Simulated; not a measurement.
# Yb6P6Y3, r2SCAN: a self-consistent calculation at fixed positions

Program: an electronic-structure code (development build), plane waves with its own PAW datasets. The cell is a known structure type with other elements put in, at an estimated volume. It was generated, and needn't be a real material.

## Input

Lengths are in Å, energies in eV and positions fractional. Keys for the starting density, mixing and convergence are left out.

```yaml
crystal:
  lattice:
    - [7.14911162, 0.0, 0.0]
    - [-3.57455581, 6.19131382, 0.0]
    - [0.0, 0.0, 7.60444811]
  atoms:
    - { symbol: Yb, position: [0.135, 0.0, 0.1667] }
    - { symbol: Yb, position: [0.0, 0.135, 0.83337] }
    - { symbol: Yb, position: [0.865, 0.865, 0.50003] }
    - { symbol: Yb, position: [0.5198, 0.0, 0.6667] }
    - { symbol: Yb, position: [0.0, 0.5198, 0.33337] }
    - { symbol: Yb, position: [0.4802, 0.4802, 3.0e-05] }
    - { symbol: P, position: [0.2279, 0.8875, 0.4581] }
    - { symbol: P, position: [0.1125, 0.3404, 0.12477] }
    - { symbol: P, position: [0.6596, 0.7721, 0.79143] }
    - { symbol: P, position: [0.8875, 0.2279, 0.5419] }
    - { symbol: P, position: [0.3404, 0.1125, 0.87523] }
    - { symbol: P, position: [0.7721, 0.6596, 0.20857] }
    - { symbol: "Y", position: [0.6034, 0.0, 0.1667] }
    - { symbol: "Y", position: [0.0, 0.6034, 0.83337] }
    - { symbol: "Y", position: [0.3966, 0.3966, 0.50003] }
kpoints:
  mp_grid: { grid: [3, 3, 3], shift: [0.0, 0.0, 0.0] }
magnetization:
  spin_polarized: false
scf:
  occupations: { method: fermi_dirac }
  lower_state_search: standard
hamiltonian:
  pseudopotentials: { kind: paw }
  xc: r2scan
basis:
  ecutwfc: 500
```

## Result

- Free energy: -98978.7220 eV per cell, -6598.5815 eV per atom (its zero depends on the PAW datasets)
- Energy extrapolated to zero smearing: -98978.4533 eV per cell
- Valence electrons: 207
- k-points at the start of the run: 8
- Spin: not polarised

Electrons near each atom are the smooth valence density's integral over a sphere (radii in Å: Yb 1.40, P 1.39, Y 1.40). The spheres may overlap, only waves up to 11 Å⁻¹ are summed, and the values aren't ionic charges.

| Atom | Electrons |
|---|---|
| Yb 1 | 22.50 |
| Yb 2 | 22.50 |
| Yb 3 | 22.50 |
| Yb 4 | 22.56 |
| Yb 5 | 22.56 |
| Yb 6 | 22.56 |
| P 7 | 4.94 |
| P 8 | 4.94 |
| P 9 | 4.95 |
| P 10 | 4.94 |
| P 11 | 4.95 |
| P 12 | 4.94 |
| Y 13 | 8.70 |
| Y 14 | 8.70 |
| Y 15 | 8.70 |

Long-wave Fourier components of the smooth valence density, as its integral over the cell times exp(-iG·r), in electrons:

| h k l | d, Å | Re | Im |
|---|---|---|---|
| 0 1 0 | 6.191 | 26.6 | 0.00 |
| 1 0 0 | 6.191 | 26.6 | 0.00 |
| 1 -1 0 | 6.191 | 26.6 | 0.00 |
| 0 1 1 | 4.801 | -0.82 | 1.42 |
| 0 1 -1 | 4.801 | -24.5 | -42.4 |
| 1 0 1 | 4.801 | -24.5 | -42.4 |
| 1 0 -1 | 4.801 | -0.82 | 1.42 |
| 1 -1 1 | 4.801 | 1.65 | 0.00 |
| 1 -1 -1 | 4.801 | 49.0 | 0.01 |
| 2 -1 0 | 3.575 | -10.8 | -6.11 |
| 1 1 0 | 3.575 | -10.8 | 6.11 |
| 1 -2 0 | 3.575 | -10.8 | 6.11 |
| 0 1 2 | 3.240 | -18.7 | -32.4 |
| 0 1 -2 | 3.240 | -26.5 | 45.9 |

This state isn't known to be the ground state.
